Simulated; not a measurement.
# Sc2Mn8Al16, r2SCAN: a self-consistent calculation at fixed positions

Program: an electronic-structure code (development build), plane waves with its own PAW datasets. The cell is strained, with displaced atoms. It was generated, and needn't be a real material.

## Input

Lengths are in Å, energies in eV and positions fractional. Keys for the starting density, mixing and convergence are left out.

```yaml
crystal:
  lattice:
    - [-4.366826, 4.364897, 7.588894]
    - [4.369809, -4.388699, 2.545104]
    - [4.380452, 4.387441, 2.524481]
  atoms:
    - { symbol: Sc, position: [0.032062, 0.005952, 0.986582] }
    - { symbol: Sc, position: [0.507817, 0.500153, 0.023426] }
    - { symbol: Mn, position: [0.010832, 0.017911, 0.522743] }
    - { symbol: Mn, position: [0.488691, 0.451767, 0.484675] }
    - { symbol: Mn, position: [0.21863, 0.751397, 0.009341] }
    - { symbol: Mn, position: [0.755912, 0.267872, 0.028271] }
    - { symbol: Mn, position: [0.253202, 0.259348, 0.500378] }
    - { symbol: Mn, position: [0.753234, 0.772106, 0.482387] }
    - { symbol: Mn, position: [0.03032, 0.493206, 0.988452] }
    - { symbol: Mn, position: [0.469953, 0.011468, 0.005201] }
    - { symbol: Al, position: [0.329032, 0.150697, 0.782066] }
    - { symbol: Al, position: [0.857342, 0.629734, 0.786459] }
    - { symbol: Al, position: [0.225656, 0.468506, 0.829314] }
    - { symbol: Al, position: [0.779971, 0.994205, 0.791409] }
    - { symbol: Al, position: [0.116315, 0.337169, 0.262626] }
    - { symbol: Al, position: [0.636305, 0.831693, 0.202694] }
    - { symbol: Al, position: [0.237301, 0.040735, 0.199312] }
    - { symbol: Al, position: [0.717993, 0.47907, 0.193247] }
    - { symbol: Al, position: [0.339371, 0.647921, 0.35158] }
    - { symbol: Al, position: [0.81313, 0.176724, 0.380329] }
    - { symbol: Al, position: [0.007968, 0.654011, 0.333278] }
    - { symbol: Al, position: [0.497098, 0.155561, 0.276529] }
    - { symbol: Al, position: [0.159967, 0.847196, 0.675652] }
    - { symbol: Al, position: [0.656794, 0.326868, 0.703857] }
    - { symbol: Al, position: [0.993014, 0.306642, 0.644048] }
    - { symbol: Al, position: [0.488104, 0.833333, 0.660694] }
kpoints:
  mp_grid: { grid: [2, 3, 3], shift: [0.5, 0.0, 0.0] }
magnetization:
  spin_polarized: false
scf:
  occupations: { method: cold, width: 0.0156 }
  lower_state_search: "off"
hamiltonian:
  pseudopotentials: { kind: paw }
  xc: r2scan
basis:
  ecutwfc: 500
```

## Result

- Free energy: -44155.1690 eV per cell, -1698.2757 eV per atom (its zero depends on the PAW datasets)
- Energy extrapolated to zero smearing: -44155.1693 eV per cell
- Valence electrons: 190
- k-points at the start of the run: 9
- Spin: not polarised

Electrons near each atom are the smooth valence density's integral over a sphere (radii in Å: Sc 1.40, Mn 1.40, Al 1.40). The spheres may overlap, only waves up to 11 Å⁻¹ are summed, and the values aren't ionic charges.

| Atom | Electrons |
|---|---|
| Sc 1 | 9.60 |
| Sc 2 | 9.60 |
| Mn 3 | 15.15 |
| Mn 4 | 14.90 |
| Mn 5 | 15.14 |
| Mn 6 | 15.10 |
| Mn 7 | 15.15 |
| Mn 8 | 14.49 |
| Mn 9 | 15.20 |
| Mn 10 | 14.86 |
| Al 11 | 2.65 |
| Al 12 | 2.34 |
| Al 13 | 2.93 |
| Al 14 | 2.43 |
| Al 15 | 2.68 |
| Al 16 | 2.31 |
| Al 17 | 2.58 |
| Al 18 | 3.03 |
| Al 19 | 2.22 |
| Al 20 | 2.19 |
| Al 21 | 2.24 |
| Al 22 | 2.61 |
| Al 23 | 2.39 |
| Al 24 | 2.20 |
| Al 25 | 2.60 |
| Al 26 | 1.96 |

Long-wave Fourier components of the smooth valence density, as its integral over the cell times exp(-iG·r), in electrons:

| h k l | d, Å | Re | Im |
|---|---|---|---|
| 1 0 0 | 8.767 | 3.91 | -8.83 |
| 0 1 0 | 6.213 | 0.11 | -9.50 |
| 0 0 1 | 6.204 | 15.0 | -3.95 |
| 1 0 1 | 6.195 | 5.23 | 3.60 |
| 1 -1 0 | 6.188 | 14.8 | -6.49 |
| 0 1 1 | 5.056 | -3.26 | 8.46 |
| 1 1 0 | 4.397 | 12.6 | 2.77 |
| 1 -1 1 | 4.388 | -79.8 | -5.36 |
| 1 0 -1 | 4.388 | -1.26 | -10.9 |
| 1 1 1 | 4.386 | 13.4 | -7.61 |
| 2 0 0 | 4.383 | 11.0 | -8.02 |
| 2 0 1 | 4.379 | 10.6 | -6.38 |
| 1 -1 -1 | 4.374 | -78.3 | -8.23 |
| 2 -1 0 | 4.371 | -5.98 | 8.95 |

This state isn't known to be the ground state.
